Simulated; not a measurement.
# Hf2Au, a composed functional: a self-consistent calculation at fixed positions

Program: an electronic-structure code (development build), plane waves with its own PAW datasets. The cell matches entry 1510176 of the Crystallography Open Database, at 1.038 times its volume per atom.

## Input

Lengths are in Å, energies in eV and positions fractional. Keys for the starting density, mixing and convergence are left out.

```yaml
crystal:
  lattice:
    - [-1.63552642, 1.63552642, 5.87496643]
    - [1.63552642, -1.63552642, 5.87496643]
    - [1.63552642, 1.63552642, -5.87496643]
  atoms:
    - { symbol: Hf, position: [0.34, 0.34, 0.0] }
    - { symbol: Hf, position: [0.66, 0.66, 0.0] }
    - { symbol: Au, position: [0.0, 0.0, 0.0] }
kpoints:
  mp_grid: { grid: [6, 6, 8], shift: [0.0, 0.0, 0.0] }
magnetization:
  spin_polarized: false
scf:
  occupations: { method: fermi_dirac }
  lower_state_search: "off"
hamiltonian:
  pseudopotentials: { kind: paw }
  xc:
    exchange: { pbe: { weight: 1.0, kappa: 1.072, mu: 0.1794 } }
    correlation: lyp
basis:
  ecutwfc: 420
```

## Result

- Free energy: -44391.1313 eV per cell, -14797.0438 eV per atom (its zero depends on the PAW datasets)
- Energy extrapolated to zero smearing: -44391.1060 eV per cell
- Valence electrons: 71
- k-points at the start of the run: 89
- Spin: not polarised

Electrons near each atom are the smooth valence density's integral over a sphere (radii in Å: Hf 1.40, Au 1.40). The spheres may overlap, only waves up to 11 Å⁻¹ are summed, and the values aren't ionic charges.

| Atom | Electrons |
|---|---|
| Hf 1 | 23.93 |
| Hf 2 | 23.93 |
| Au 3 | 17.98 |

Long-wave Fourier components of the smooth valence density, as its integral over the cell times exp(-iG·r), in electrons:

| h k l | d, Å | Re | Im |
|---|---|---|---|
| 1 1 -1 | 5.875 | -3.08 | 0.00 |
| 0 1 0 | 3.151 | -6.93 | 0.00 |
| 0 1 -1 | 3.151 | -6.93 | 0.00 |
| 1 0 0 | 3.151 | -6.93 | 0.00 |
| 1 0 -1 | 3.151 | -6.93 | 0.00 |
| 2 2 -2 | 2.938 | -10.2 | 0.00 |
| 1 2 -2 | 2.511 | 39.8 | 0.00 |
| 1 2 -1 | 2.511 | 39.8 | 0.00 |
| 2 1 -2 | 2.511 | 39.8 | 0.00 |
| 2 1 -1 | 2.511 | 39.8 | 0.00 |
| 0 0 1 | 2.313 | 37.0 | 0.00 |
| 1 -1 0 | 2.313 | 37.0 | 0.00 |
| 0 2 -1 | 2.152 | -3.26 | 0.00 |
| 1 1 0 | 2.152 | -3.26 | 0.00 |

This state isn't known to be the ground state.
